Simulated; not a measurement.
# Tb3AuIn3N2, a composed functional: a self-consistent calculation at fixed positions

Program: an electronic-structure code (development build), plane waves with its own PAW datasets. The cell is a known structure type with other elements put in, at an estimated volume. It was generated, and needn't be a real material.

## Input

Lengths are in Å, energies in eV and positions fractional. Keys for the starting density, mixing and convergence are left out.

```yaml
crystal:
  lattice:
    - [7.331468, 0.0, 0.0]
    - [-3.665734, 6.349242, 0.0]
    - [0.0, 0.0, 4.430771]
  atoms:
    - { symbol: Tb, position: [0.4197, 0.0, 0.5] }
    - { symbol: Tb, position: [0.5803, 0.5803, 0.5] }
    - { symbol: Tb, position: [0.0, 0.4197, 0.5] }
    - { symbol: Au, position: [0.0, 0.0, 0.5] }
    - { symbol: In, position: [0.7512, 0.0, 0.0] }
    - { symbol: In, position: [0.2488, 0.2488, 0.0] }
    - { symbol: In, position: [0.0, 0.7512, 0.0] }
    - { symbol: "N", position: [0.3333, 0.6667, 0.0] }
    - { symbol: "N", position: [0.6667, 0.3333, 0.0] }
kpoints:
  mp_grid: { grid: [3, 3, 4], shift: [0.0, 0.0, 0.0] }
magnetization:
  spin_polarized: false
scf:
  occupations: { method: gaussian, width: 0.0101 }
  lower_state_search: "off"
hamiltonian:
  pseudopotentials: { kind: paw }
  xc:
    exchange: { pbe: { weight: 1.0, kappa: 1.153, mu: 0.2534 } }
    correlation: lyp
basis:
  ecutwfc: 420
```

## Result

- Free energy: -60798.3088 eV per cell, -6755.3676 eV per atom (its zero depends on the PAW datasets)
- Energy extrapolated to zero smearing: -60798.3057 eV per cell
- Valence electrons: 125
- k-points at the start of the run: 12
- Spin: not polarised

Electrons near each atom are the smooth valence density's integral over a sphere (radii in Å: Tb 1.40, Au 1.40, In 1.40, N 1.02). The spheres may overlap, only waves up to 11 Å⁻¹ are summed, and the values aren't ionic charges.

| Atom | Electrons |
|---|---|
| Tb 1 | 16.80 |
| Tb 2 | 16.80 |
| Tb 3 | 16.80 |
| Au 4 | 17.99 |
| In 5 | 11.51 |
| In 6 | 11.51 |
| In 7 | 11.51 |
| N 8 | 4.43 |
| N 9 | 4.43 |

Long-wave Fourier components of the smooth valence density, as its integral over the cell times exp(-iG·r), in electrons:

| h k l | d, Å | Re | Im |
|---|---|---|---|
| 1 0 0 | 6.349 | 11.3 | -0.01 |
| 0 1 0 | 6.349 | 11.3 | -0.01 |
| 1 -1 0 | 6.349 | 11.3 | 0.00 |
| 0 0 1 | 4.431 | -20.8 | 0.00 |
| 1 1 0 | 3.666 | -3.39 | -6.53 |
| 2 -1 0 | 3.666 | -3.38 | 6.53 |
| 1 -2 0 | 3.666 | -3.38 | -6.53 |
| 0 1 1 | 3.634 | 1.22 | -0.01 |
| 0 1 -1 | 3.634 | 1.22 | -0.01 |
| 1 0 1 | 3.634 | 1.22 | -0.01 |
| 1 0 -1 | 3.634 | 1.22 | -0.01 |
| 1 -1 1 | 3.634 | 1.20 | 0.00 |
| 1 -1 -1 | 3.634 | 1.20 | 0.00 |
| 2 0 0 | 3.175 | 25.8 | 0.01 |

A later search on this cell and these settings reached a state 70 meV per atom lower, so the state above isn't the ground state.
